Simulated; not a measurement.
# F6KInCs2, PBE: a self-consistent calculation at fixed positions

Program: an electronic-structure code (development build), plane waves with its own PAW datasets. The cell is a known structure type with other elements put in, then strained and with its atoms displaced. It was generated, and needn't be a real material.

## Input

Lengths are in Å, energies in eV and positions fractional. Keys for the starting density, mixing and convergence are left out.

```yaml
crystal:
  lattice:
    - [-0.01696, 4.820419, 4.72193]
    - [4.739684, 0.018408, 4.686562]
    - [4.731937, 4.777304, 0.026155]
  atoms:
    - { symbol: F, position: [0.793106, 0.195342, 0.213169] }
    - { symbol: F, position: [0.223199, 0.786447, 0.200832] }
    - { symbol: F, position: [0.222738, 0.787181, 0.765101] }
    - { symbol: F, position: [0.79991, 0.208276, 0.796821] }
    - { symbol: F, position: [0.201581, 0.218697, 0.796797] }
    - { symbol: F, position: [0.786701, 0.789368, 0.202896] }
    - { symbol: K, position: [0.468911, 0.518758, 0.49749] }
    - { symbol: In, position: [0.0034, 0.014223, 0.985746] }
    - { symbol: Cs, position: [0.202067, 0.24416, 0.275151] }
    - { symbol: Cs, position: [0.746757, 0.761025, 0.733056] }
kpoints:
  mp_grid: { grid: [3, 4, 4], shift: [0.5, 0.0, 0.5] }
magnetization:
  spin_polarized: false
scf:
  occupations: { method: fermi_dirac }
  lower_state_search: "off"
hamiltonian:
  pseudopotentials: { kind: paw }
  xc: pbe
basis:
  ecutwfc: 420
```

## Result

- Free energy: -23336.9652 eV per cell, -2333.6965 eV per atom (its zero depends on the PAW datasets)
- Energy extrapolated to zero smearing: -23336.9652 eV per cell
- Valence electrons: 82
- k-points at the start of the run: 24
- Spin: not polarised

Electrons near each atom are the smooth valence density's integral over a sphere (radii in Å: F 0.96, K 1.40, In 1.40, Cs 1.40). The spheres may overlap, only waves up to 11 Å⁻¹ are summed, and the values aren't ionic charges.

| Atom | Electrons |
|---|---|
| F 1 | 6.75 |
| F 2 | 6.71 |
| F 3 | 6.70 |
| F 4 | 6.77 |
| F 5 | 6.77 |
| F 6 | 6.70 |
| K 7 | 7.84 |
| In 8 | 12.34 |
| Cs 9 | 6.68 |
| Cs 10 | 6.68 |

Long-wave Fourier components of the smooth valence density, as its integral over the cell times exp(-iG·r), in electrons:

| h k l | d, Å | Re | Im |
|---|---|---|---|
| 1 0 0 | 5.511 | 14.7 | -1.59 |
| 1 1 1 | 5.485 | 12.1 | -0.88 |
| 0 1 0 | 5.457 | 13.9 | 0.17 |
| 0 0 1 | 5.445 | 11.6 | 0.99 |
| 1 0 1 | 4.789 | 20.4 | 2.06 |
| 0 1 1 | 4.744 | 20.0 | -1.67 |
| 1 1 0 | 4.691 | 20.3 | -2.90 |
| 1 -1 0 | 3.379 | 11.9 | 6.31 |
| 2 1 1 | 3.373 | 11.7 | 4.23 |
| 1 1 2 | 3.362 | 12.2 | 0.87 |
| 1 0 -1 | 3.339 | 11.4 | 1.38 |
| 1 2 1 | 3.333 | 11.7 | -1.82 |
| 0 1 -1 | 3.330 | 12.0 | -2.08 |
| 2 0 1 | 2.895 | -0.06 | -0.69 |

This state isn't known to be the ground state.
